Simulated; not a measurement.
# Cr2Nb2O8, a composed functional: a self-consistent calculation at fixed positions

Program: an electronic-structure code (development build), plane waves with its own PAW datasets. The cell is a known structure type with other elements put in, at an estimated volume. It was generated, and needn't be a real material.

## Input

Lengths are in Å, energies in eV and positions fractional. Keys for the starting density, mixing and convergence are left out.

```yaml
crystal:
  lattice:
    - [4.832301, 0.0, 0.0]
    - [0.0, 5.421214, 0.0]
    - [-0.089582, 0.0, 4.541612]
  atoms:
    - { symbol: Cr, position: [0.25, 0.3175, 0.5] }
    - { symbol: Cr, position: [0.75, 0.6825, 0.5] }
    - { symbol: Nb, position: [0.25, 0.8221, 0.0] }
    - { symbol: Nb, position: [0.75, 0.1779, 0.0] }
    - { symbol: O, position: [0.901, 0.382, 0.26] }
    - { symbol: O, position: [0.599, 0.382, 0.74] }
    - { symbol: O, position: [0.099, 0.618, 0.74] }
    - { symbol: O, position: [0.401, 0.618, 0.26] }
    - { symbol: O, position: [0.438, 0.102, 0.217] }
    - { symbol: O, position: [0.062, 0.102, 0.783] }
    - { symbol: O, position: [0.562, 0.898, 0.783] }
    - { symbol: O, position: [0.938, 0.898, 0.217] }
kpoints:
  mp_grid: { grid: [4, 4, 4], shift: [0.0, 0.5, 0.5] }
magnetization:
  spin_polarized: false
scf:
  occupations: { method: gaussian, width: 0.2601 }
  lower_state_search: "off"
hamiltonian:
  pseudopotentials: { kind: paw }
  xc:
    exchange: { pbe: { weight: 1.0, kappa: 1.086, mu: 0.2181 } }
    correlation: { pbe: { weight: 1.0, beta: 0.0361 } }
basis:
  ecutwfc: 420
```

## Result

- Free energy: -20471.6974 eV per cell, -1705.9748 eV per atom (its zero depends on the PAW datasets)
- Energy extrapolated to zero smearing: -20471.4107 eV per cell
- Valence electrons: 102
- k-points at the start of the run: 16
- Spin: not polarised

Electrons near each atom are the smooth valence density's integral over a sphere (radii in Å: Cr 1.40, Nb 1.40, O 0.95). The spheres may overlap, only waves up to 11 Å⁻¹ are summed, and the values aren't ionic charges.

| Atom | Electrons |
|---|---|
| Cr 1 | 13.77 |
| Cr 2 | 13.77 |
| Nb 3 | 13.35 |
| Nb 4 | 13.35 |
| O 5 | 5.88 |
| O 6 | 5.88 |
| O 7 | 5.88 |
| O 8 | 5.88 |
| O 9 | 5.90 |
| O 10 | 5.90 |
| O 11 | 5.90 |
| O 12 | 5.90 |

Long-wave Fourier components of the smooth valence density, as the integral over the cell of the density times exp(-iG·r), in electrons:

| h k l | d, Å | Re | Im |
|---|---|---|---|
| 0 1 0 | 5.421 | 0.49 | 0.00 |
| 0 0 1 | 4.542 | -1.02 | 0.00 |
| 1 1 0 | 3.607 | -1.17 | 0.00 |
| 1 -1 0 | 3.607 | 1.17 | 0.00 |
| 0 1 1 | 3.481 | 19.1 | 0.00 |
| 0 1 -1 | 3.481 | 19.1 | 0.00 |
| 1 1 -1 | 2.845 | 26.5 | 0.00 |
| 1 -1 -1 | 2.845 | -26.5 | 0.00 |
| 1 1 1 | 2.804 | 26.0 | 0.00 |
| 1 -1 1 | 2.804 | -26.0 | 0.00 |
| 0 2 0 | 2.711 | -12.7 | 0.00 |
| 2 0 0 | 2.416 | -10.4 | 0.00 |
| 1 2 0 | 2.364 | 5.51 | 0.00 |
| 1 -2 0 | 2.364 | -5.51 | 0.00 |

This state isn't known to be the ground state. Spin polarisation was switched off, and a magnetic state may lie much lower.
